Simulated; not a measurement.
# F4S4Cd6, r2SCAN: a self-consistent calculation at fixed positions

Program: an electronic-structure code (development build), plane waves with its own PAW datasets. The cell is a known structure type with other elements put in, then strained and with its atoms displaced. It was generated, and needn't be a real material.

## Input

Lengths are in Å, energies in eV and positions fractional. Keys for the starting density, mixing and convergence are left out.

```yaml
crystal:
  lattice:
    - [-3.778014, 4.180994, 4.096525]
    - [3.681421, -3.996512, 3.81545]
    - [3.815871, 4.034369, -3.912043]
  atoms:
    - { symbol: F, position: [0.072671, 0.071224, 0.078975] }
    - { symbol: F, position: [0.501304, 0.004937, 0.419456] }
    - { symbol: F, position: [0.426119, 0.502378, 0.001146] }
    - { symbol: F, position: [0.010636, 0.41909, 0.502668] }
    - { symbol: S, position: [0.573701, 0.576693, 0.583935] }
    - { symbol: S, position: [0.497854, 0.012548, 0.919514] }
    - { symbol: S, position: [0.920451, 0.502734, 0.00546] }
    - { symbol: S, position: [0.988863, 0.91537, 0.50242] }
    - { symbol: Cd, position: [0.239492, 0.577289, 0.327591] }
    - { symbol: Cd, position: [0.748182, 0.927632, 0.179853] }
    - { symbol: Cd, position: [0.323962, 0.237103, 0.572558] }
    - { symbol: Cd, position: [0.16555, 0.73344, 0.92337] }
    - { symbol: Cd, position: [0.581186, 0.321949, 0.243539] }
    - { symbol: Cd, position: [0.915312, 0.161288, 0.742552] }
kpoints:
  mp_grid: { grid: [3, 4, 3], shift: [0.0, 0.5, 0.0] }
magnetization:
  spin_polarized: false
scf:
  occupations: { method: fermi_dirac, width: 0.0109 }
  lower_state_search: "off"
hamiltonian:
  pseudopotentials: { kind: paw }
  xc: r2scan
basis:
  ecutwfc: 500
```

## Result

- Free energy: -56477.1221 eV per cell, -4034.0802 eV per atom (its zero depends on the PAW datasets)
- Energy extrapolated to zero smearing: -56477.1221 eV per cell
- Valence electrons: 172
- k-points at the start of the run: 18
- Spin: not polarised

Electrons near each atom are the smooth valence density's integral over a sphere (radii in Å: F 0.96, S 1.32, Cd 1.40). The spheres may overlap, only waves up to 11 Å⁻¹ are summed, and the values aren't ionic charges.

| Atom | Electrons |
|---|---|
| F 1 | 6.68 |
| F 2 | 6.69 |
| F 3 | 6.68 |
| F 4 | 6.69 |
| S 5 | 5.52 |
| S 6 | 5.63 |
| S 7 | 5.63 |
| S 8 | 5.67 |
| Cd 9 | 18.68 |
| Cd 10 | 18.67 |
| Cd 11 | 18.80 |
| Cd 12 | 18.80 |
| Cd 13 | 19.04 |
| Cd 14 | 19.03 |

Long-wave Fourier components of the smooth valence density, as its integral over the cell times exp(-iG·r), in electrons:

| h k l | d, Å | Re | Im |
|---|---|---|---|
| 1 0 0 | 5.829 | 1.68 | -14.9 |
| 0 1 -1 | 5.567 | -2.59 | 16.5 |
| 0 0 1 | 5.564 | -0.93 | -17.1 |
| 1 0 -1 | 5.509 | -1.21 | -14.9 |
| 1 -1 0 | 5.506 | -2.67 | 15.9 |
| 0 1 0 | 5.371 | 1.48 | -16.5 |
| 1 -1 1 | 4.104 | -10.5 | 0.93 |
| 1 1 -1 | 3.952 | -7.59 | 1.06 |
| 1 -1 -1 | 3.748 | -8.98 | -2.88 |
| 2 -1 0 | 3.330 | -19.9 | 33.6 |
| 1 0 1 | 3.324 | 18.1 | 30.9 |
| 2 0 -1 | 3.289 | 24.2 | -31.6 |
| 0 1 -2 | 3.254 | 18.6 | 31.0 |
| 1 1 0 | 3.241 | 18.1 | 34.5 |

This state isn't known to be the ground state.
